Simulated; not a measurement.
# O4Hg2In2, r2SCAN: a self-consistent calculation at fixed positions

Program: an electronic-structure code (development build), plane waves with its own PAW datasets. The cell is a known structure type with other elements put in, then strained and with its atoms displaced. It was generated, and needn't be a real material.

## Input

Lengths are in Å, energies in eV and positions fractional. Keys for the starting density, mixing and convergence are left out.

```yaml
crystal:
  lattice:
    - [1.77755, 2.949092, -0.056132]
    - [-1.672241, 2.888292, -0.046878]
    - [-0.034756, -0.223361, 13.036495]
  atoms:
    - { symbol: O, position: [0.319986, 0.343101, 0.087687] }
    - { symbol: O, position: [0.663037, 0.668952, 0.58236] }
    - { symbol: O, position: [0.337428, 0.321686, 0.413928] }
    - { symbol: O, position: [0.665211, 0.660064, 0.914351] }
    - { symbol: Hg, position: [0.318193, 0.319247, 0.243945] }
    - { symbol: Hg, position: [0.658984, 0.661948, 0.744539] }
    - { symbol: In, position: [0.984008, 0.022511, 0.99543] }
    - { symbol: In, position: [0.00442, 0.963167, 0.501985] }
kpoints:
  mp_grid: { grid: [6, 6, 2], shift: [0.5, 0.5, 0.0] }
magnetization:
  spin_polarized: false
scf:
  occupations: { method: fermi_dirac }
  lower_state_search: "off"
hamiltonian:
  pseudopotentials: { kind: paw }
  xc: r2scan
basis:
  ecutwfc: 500
```

## Result

- Free energy: -41151.3374 eV per cell, -5143.9172 eV per atom (its zero depends on the PAW datasets)
- Energy extrapolated to zero smearing: -41151.2893 eV per cell
- Valence electrons: 90
- k-points at the start of the run: 36
- Spin: not polarised

Electrons near each atom are the smooth valence density's integral over a sphere (radii in Å: O 0.95, Hg 1.40, In 1.40). The spheres may overlap, only waves up to 11 Å⁻¹ are summed, and the values aren't ionic charges.

| Atom | Electrons |
|---|---|
| O 1 | 5.66 |
| O 2 | 5.68 |
| O 3 | 5.62 |
| O 4 | 5.65 |
| Hg 5 | 18.61 |
| Hg 6 | 18.58 |
| In 7 | 11.40 |
| In 8 | 11.42 |

Long-wave Fourier components of the smooth valence density, as its integral over the cell times exp(-iG·r), in electrons:

| h k l | d, Å | Re | Im |
|---|---|---|---|
| 0 0 1 | 13.030 | -0.03 | 0.34 |
| 0 0 2 | 6.515 | -2.32 | -2.11 |
| 0 0 3 | 4.343 | -0.69 | 1.11 |
| 0 0 4 | 3.258 | 32.1 | 4.25 |
| 1 0 0 | 3.015 | -5.90 | -0.47 |
| 1 0 -1 | 2.952 | 29.9 | 1.35 |
| 1 0 1 | 2.924 | -28.8 | -1.38 |
| 0 1 0 | 2.923 | -6.05 | -0.08 |
| 1 1 0 | 2.916 | -7.54 | -0.87 |
| 1 1 -1 | 2.867 | -27.3 | -4.27 |
| 0 1 -1 | 2.861 | 28.3 | -2.32 |
| 0 1 1 | 2.844 | -29.0 | -4.25 |
| 1 1 1 | 2.825 | 27.5 | 2.16 |
| 1 0 -2 | 2.760 | 21.5 | 0.78 |

This state isn't known to be the ground state.
